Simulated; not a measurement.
# La4CuScF8, a composed functional: a self-consistent calculation at fixed positions

Program: an electronic-structure code (development build), plane waves with its own PAW datasets. The cell is a known structure type with other elements put in, at an estimated volume. It was generated, and needn't be a real material.

## Input

Lengths are in Å, energies in eV and positions fractional. Keys for the starting density, mixing and convergence are left out.

```yaml
crystal:
  lattice:
    - [-5.57227627, 0.0, 0.0]
    - [0.0, -5.57153407, 0.0]
    - [0.0, 2.78576704, 6.97842286]
  atoms:
    - { symbol: La, position: [0.0, 0.3622, 0.7244] }
    - { symbol: La, position: [0.0, 0.6378, 0.2756] }
    - { symbol: La, position: [0.5, 0.8622, 0.7244] }
    - { symbol: La, position: [0.5, 0.1378, 0.2756] }
    - { symbol: Cu, position: [0.0, 0.0, 0.0] }
    - { symbol: Sc, position: [0.5, 0.5, 0.0] }
    - { symbol: F, position: [0.752, 0.767, 0.0] }
    - { symbol: F, position: [0.248, 0.233, 0.0] }
    - { symbol: F, position: [0.752, 0.233, 0.0] }
    - { symbol: F, position: [0.248, 0.767, 0.0] }
    - { symbol: F, position: [0.0, 0.1808, 0.3616] }
    - { symbol: F, position: [0.0, 0.8192, 0.6384] }
    - { symbol: F, position: [0.5, 0.6808, 0.3616] }
    - { symbol: F, position: [0.5, 0.3192, 0.6384] }
kpoints:
  mp_grid: { grid: [3, 4, 3], shift: [0.5, 0.5, 0.0] }
magnetization:
  spin_polarized: false
scf:
  occupations: { method: fermi_dirac, width: 0.1459 }
  lower_state_search: "off"
hamiltonian:
  pseudopotentials: { kind: paw }
  xc: { exchange: { rpbe: 0.85, pbe: 0.15 }, correlation: vwn5 }
basis:
  ecutwfc: 420
```

## Result

- Free energy: -40682.0032 eV per cell, -2905.8574 eV per atom (its zero depends on the PAW datasets)
- Energy extrapolated to zero smearing: -40681.4095 eV per cell
- Valence electrons: 130
- k-points at the start of the run: 12
- Spin: not polarised

Electrons near each atom are the smooth valence density's integral over a sphere (radii in Å: La 1.40, Cu 1.40, Sc 1.40, F 0.96). The spheres may overlap, only waves up to 11 Å⁻¹ are summed, and the values aren't ionic charges.

| Atom | Electrons |
|---|---|
| La 1 | 8.36 |
| La 2 | 8.36 |
| La 3 | 8.34 |
| La 4 | 8.34 |
| Cu 5 | 19.43 |
| Sc 6 | 10.26 |
| F 7 | 6.83 |
| F 8 | 6.83 |
| F 9 | 6.83 |
| F 10 | 6.83 |
| F 11 | 6.72 |
| F 12 | 6.72 |
| F 13 | 6.71 |
| F 14 | 6.71 |

Long-wave Fourier components of the smooth valence density, as its integral over the cell times exp(-iG·r), in electrons:

| h k l | d, Å | Re | Im |
|---|---|---|---|
| 0 0 1 | 6.978 | 31.2 | 0.00 |
| 1 0 0 | 5.572 | 8.56 | 0.00 |
| 0 1 0 | 5.175 | 11.0 | 0.00 |
| 0 1 -1 | 5.175 | 11.0 | 0.00 |
| 1 0 1 | 4.354 | 8.64 | 0.00 |
| 1 0 -1 | 4.354 | 8.64 | 0.00 |
| 1 1 0 | 3.792 | 19.1 | 0.00 |
| 1 1 -1 | 3.792 | 19.1 | 0.00 |
| 1 -1 0 | 3.792 | 19.1 | 0.00 |
| 1 -1 1 | 3.792 | 19.1 | 0.00 |
| 0 1 -2 | 3.571 | 10.8 | 0.00 |
| 0 1 1 | 3.571 | 10.8 | 0.00 |
| 0 0 2 | 3.489 | 22.3 | 0.00 |
| 1 1 1 | 3.007 | 14.0 | 0.00 |

This state isn't known to be the ground state.
